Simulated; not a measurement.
# ThPb3, RPBE: a self-consistent calculation at fixed positions

Program: an electronic-structure code (development build), plane waves with its own PAW datasets. The cell matches entry 1538939 of the Crystallography Open Database, at 1.043 times its volume per atom.

## Input

Lengths are in Å, energies in eV and positions fractional. Keys for the starting density, mixing and convergence are left out.

```yaml
crystal:
  lattice:
    - [4.92729206, 0.0, 0.0]
    - [0.0, 4.92729206, 0.0]
    - [0.0, 0.0, 4.92729206]
  atoms:
    - { symbol: Th, position: [0.0, 0.0, 0.0] }
    - { symbol: Pb, position: [0.0, 0.5, 0.5] }
    - { symbol: Pb, position: [0.5, 0.0, 0.5] }
    - { symbol: Pb, position: [0.5, 0.5, 0.0] }
kpoints:
  mp_grid: { grid: [4, 4, 4], shift: [0.5, 0.5, 0.5] }
magnetization:
  spin_polarized: false
scf:
  occupations: { method: fermi_dirac }
  lower_state_search: "off"
hamiltonian:
  pseudopotentials: { kind: paw }
  xc: rpbe
basis:
  ecutwfc: 420
```

## Result

- Free energy: -49017.7069 eV per cell, -12254.4267 eV per atom (its zero depends on the PAW datasets)
- Energy extrapolated to zero smearing: -49017.6562 eV per cell
- Valence electrons: 54
- k-points at the start of the run: 4
- Spin: not polarised

Electrons near each atom are the smooth valence density's integral over a sphere (radii in Å: Th 1.40, Pb 1.40). The spheres may overlap, only waves up to 11 Å⁻¹ are summed, and the values aren't ionic charges.

| Atom | Electrons |
|---|---|
| Th 1 | 8.49 |
| Pb 2 | 12.06 |
| Pb 3 | 12.06 |
| Pb 4 | 12.06 |

Long-wave Fourier components of the smooth valence density, as its integral over the cell times exp(-iG·r), in electrons:

| h k l | d, Å | Re | Im |
|---|---|---|---|
| 0 0 1 | 4.927 | -3.26 | 0.00 |
| 0 1 0 | 4.927 | -3.26 | 0.00 |
| 1 0 0 | 4.927 | -3.26 | 0.00 |
| 0 1 1 | 3.484 | -3.76 | 0.00 |
| 0 1 -1 | 3.484 | -3.76 | 0.00 |
| 1 0 1 | 3.484 | -3.76 | 0.00 |
| 1 0 -1 | 3.484 | -3.76 | 0.00 |
| 1 1 0 | 3.484 | -3.76 | 0.00 |
| 1 -1 0 | 3.484 | -3.76 | 0.00 |
| 1 1 1 | 2.845 | 24.5 | 0.00 |
| 1 1 -1 | 2.845 | 24.5 | 0.00 |
| 1 -1 1 | 2.845 | 24.5 | 0.00 |
| 1 -1 -1 | 2.845 | 24.5 | 0.00 |
| 0 0 2 | 2.464 | 20.0 | 0.00 |

This state isn't known to be the ground state.
